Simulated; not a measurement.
# C2Na4Al8, a composed functional: a self-consistent calculation at fixed positions

Program: an electronic-structure code (development build), plane waves with its own PAW datasets. The cell is a known structure type with other elements put in, at an estimated volume. It was generated, and needn't be a real material.

## Input

Lengths are in Å, energies in eV and positions fractional. Keys for the starting density, mixing and convergence are left out.

```yaml
crystal:
  lattice:
    - [3.417358, 0.0, 0.0]
    - [0.0, 9.746818, 0.0]
    - [-0.287505, 0.0, 5.775202]
  atoms:
    - { symbol: C, position: [0.0, 0.0, 0.0] }
    - { symbol: C, position: [0.0, 0.5, 0.5] }
    - { symbol: Na, position: [0.5128, 0.1826, 0.4272] }
    - { symbol: Na, position: [0.4872, 0.6826, 0.0728] }
    - { symbol: Na, position: [0.4872, 0.8174, 0.5728] }
    - { symbol: Na, position: [0.5128, 0.3174, 0.9272] }
    - { symbol: Al, position: [0.5627, 0.4507, 0.2619] }
    - { symbol: Al, position: [0.4373, 0.9507, 0.2381] }
    - { symbol: Al, position: [0.4373, 0.5493, 0.7381] }
    - { symbol: Al, position: [0.5627, 0.0493, 0.7619] }
    - { symbol: Al, position: [0.0061, 0.1922, 0.1367] }
    - { symbol: Al, position: [0.9939, 0.6922, 0.3633] }
    - { symbol: Al, position: [0.9939, 0.8078, 0.8633] }
    - { symbol: Al, position: [0.0061, 0.3078, 0.6367] }
kpoints:
  mp_grid: { grid: [5, 2, 3], shift: [0.5, 0.0, 0.0] }
magnetization:
  spin_polarized: false
scf:
  occupations: { method: fermi_dirac }
  lower_state_search: "off"
hamiltonian:
  pseudopotentials: { kind: paw }
  xc: { exchange: b88, correlation: vwn5 }
basis:
  ecutwfc: 420
```

## Result

- Free energy: -10919.6861 eV per cell, -779.9776 eV per atom (its zero depends on the PAW datasets)
- Energy extrapolated to zero smearing: -10919.6232 eV per cell
- Valence electrons: 68
- k-points at the start of the run: 16
- Spin: not polarised

Electrons near each atom are the smooth valence density's integral over a sphere (radii in Å: C 1.06, Na 1.40, Al 1.40). The spheres may overlap, only waves up to 11 Å⁻¹ are summed, and the values aren't ionic charges.

| Atom | Electrons |
|---|---|
| C 1 | 3.92 |
| C 2 | 3.92 |
| Na 3 | 9.16 |
| Na 4 | 9.16 |
| Na 5 | 9.16 |
| Na 6 | 9.16 |
| Al 7 | 2.30 |
| Al 8 | 2.30 |
| Al 9 | 2.30 |
| Al 10 | 2.30 |
| Al 11 | 2.44 |
| Al 12 | 2.44 |
| Al 13 | 2.44 |
| Al 14 | 2.44 |

Long-wave Fourier components of the smooth valence density, as its integral over the cell times exp(-iG·r), in electrons:

| h k l | d, Å | Re | Im |
|---|---|---|---|
| 0 1 1 | 4.968 | -2.92 | 0.00 |
| 0 1 -1 | 4.968 | -2.92 | 0.00 |
| 0 2 0 | 4.873 | -13.7 | 0.00 |
| 0 2 1 | 3.724 | -9.17 | 0.00 |
| 0 2 -1 | 3.724 | 9.17 | 0.00 |
| 1 0 0 | 3.413 | -22.0 | 0.00 |
| 1 1 0 | 3.221 | 2.22 | 0.00 |
| 1 -1 0 | 3.221 | -2.22 | 0.00 |
| 0 0 2 | 2.888 | 18.6 | 0.00 |
| 1 1 -1 | 2.871 | 15.1 | 0.00 |
| 1 -1 -1 | 2.871 | 15.1 | 0.00 |
| 0 3 1 | 2.832 | 26.0 | 0.00 |
| 0 3 -1 | 2.832 | 26.0 | 0.00 |
| 1 2 0 | 2.796 | 19.2 | 0.00 |

This state isn't known to be the ground state.
